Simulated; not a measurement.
# Mg2O10, r2SCAN: a self-consistent calculation at fixed positions

Program: an electronic-structure code (development build), plane waves with its own PAW datasets. The cell is a known structure type with other elements put in, then strained and with its atoms displaced. It was generated, and needn't be a real material.

## Input

Lengths are in Å, energies in eV and positions fractional. Keys for the starting density, mixing and convergence are left out.

```yaml
crystal:
  lattice:
    - [4.489233, -0.001036, 0.03874]
    - [-0.001254, 5.479881, 0.01904]
    - [-0.035886, 0.016556, 4.64162]
  atoms:
    - { symbol: Mg, position: [0.52589, 0.686861, 0.25783] }
    - { symbol: Mg, position: [0.504042, 0.334531, 0.753657] }
    - { symbol: O, position: [0.991006, 0.154853, 0.267734] }
    - { symbol: O, position: [0.044174, 0.828329, 0.741023] }
    - { symbol: O, position: [0.225197, 0.10641, 0.919846] }
    - { symbol: O, position: [0.766363, 0.09405, 0.599238] }
    - { symbol: O, position: [0.780237, 0.880507, 0.063713] }
    - { symbol: O, position: [0.207717, 0.921002, 0.464825] }
    - { symbol: O, position: [0.254926, 0.353413, 0.372865] }
    - { symbol: O, position: [0.76608, 0.367326, 0.077914] }
    - { symbol: O, position: [0.750552, 0.622841, 0.605609] }
    - { symbol: O, position: [0.2712, 0.620107, 0.910471] }
kpoints:
  mp_grid: { grid: [4, 4, 4], shift: [0.0, 0.5, 0.5] }
magnetization:
  spin_polarized: false
scf:
  occupations: { method: gaussian, width: 0.066 }
  lower_state_search: "off"
hamiltonian:
  pseudopotentials: { kind: paw }
  xc: r2scan
basis:
  ecutwfc: 500
```

## Result

- Free energy: -9503.5365 eV per cell, -791.9614 eV per atom (its zero depends on the PAW datasets)
- Energy extrapolated to zero smearing: -9503.5221 eV per cell
- Valence electrons: 80
- k-points at the start of the run: 32
- Spin: not polarised

Electrons near each atom are the smooth valence density's integral over a sphere (radii in Å: Mg 1.40, O 0.95). The spheres may overlap, only waves up to 11 Å⁻¹ are summed, and the values aren't ionic charges.

| Atom | Electrons |
|---|---|
| Mg 1 | 10.07 |
| Mg 2 | 10.27 |
| O 3 | 5.19 |
| O 4 | 5.26 |
| O 5 | 5.34 |
| O 6 | 5.35 |
| O 7 | 5.40 |
| O 8 | 5.46 |
| O 9 | 5.42 |
| O 10 | 5.41 |
| O 11 | 5.45 |
| O 12 | 5.46 |

Long-wave Fourier components of the smooth valence density, as its integral over the cell times exp(-iG·r), in electrons:

| h k l | d, Å | Re | Im |
|---|---|---|---|
| 0 1 0 | 5.480 | 0.36 | -0.15 |
| 0 0 1 | 4.642 | 0.39 | 2.27 |
| 1 0 0 | 4.489 | -3.24 | 0.79 |
| 0 1 1 | 3.554 | 0.47 | -0.14 |
| 0 1 -1 | 3.530 | -4.79 | -0.32 |
| 1 -1 0 | 3.474 | 15.4 | -1.15 |
| 1 1 0 | 3.472 | 12.6 | -2.04 |
| 1 0 1 | 3.228 | 0.55 | -0.21 |
| 1 0 -1 | 3.225 | -1.79 | 1.17 |
| 1 1 1 | 2.787 | -16.0 | 5.16 |
| 1 -1 -1 | 2.786 | -20.4 | 4.09 |
| 1 -1 1 | 2.776 | 16.8 | -1.03 |
| 1 1 -1 | 2.773 | 17.4 | -2.99 |
| 0 2 0 | 2.740 | -7.72 | 0.31 |

This state isn't known to be the ground state.
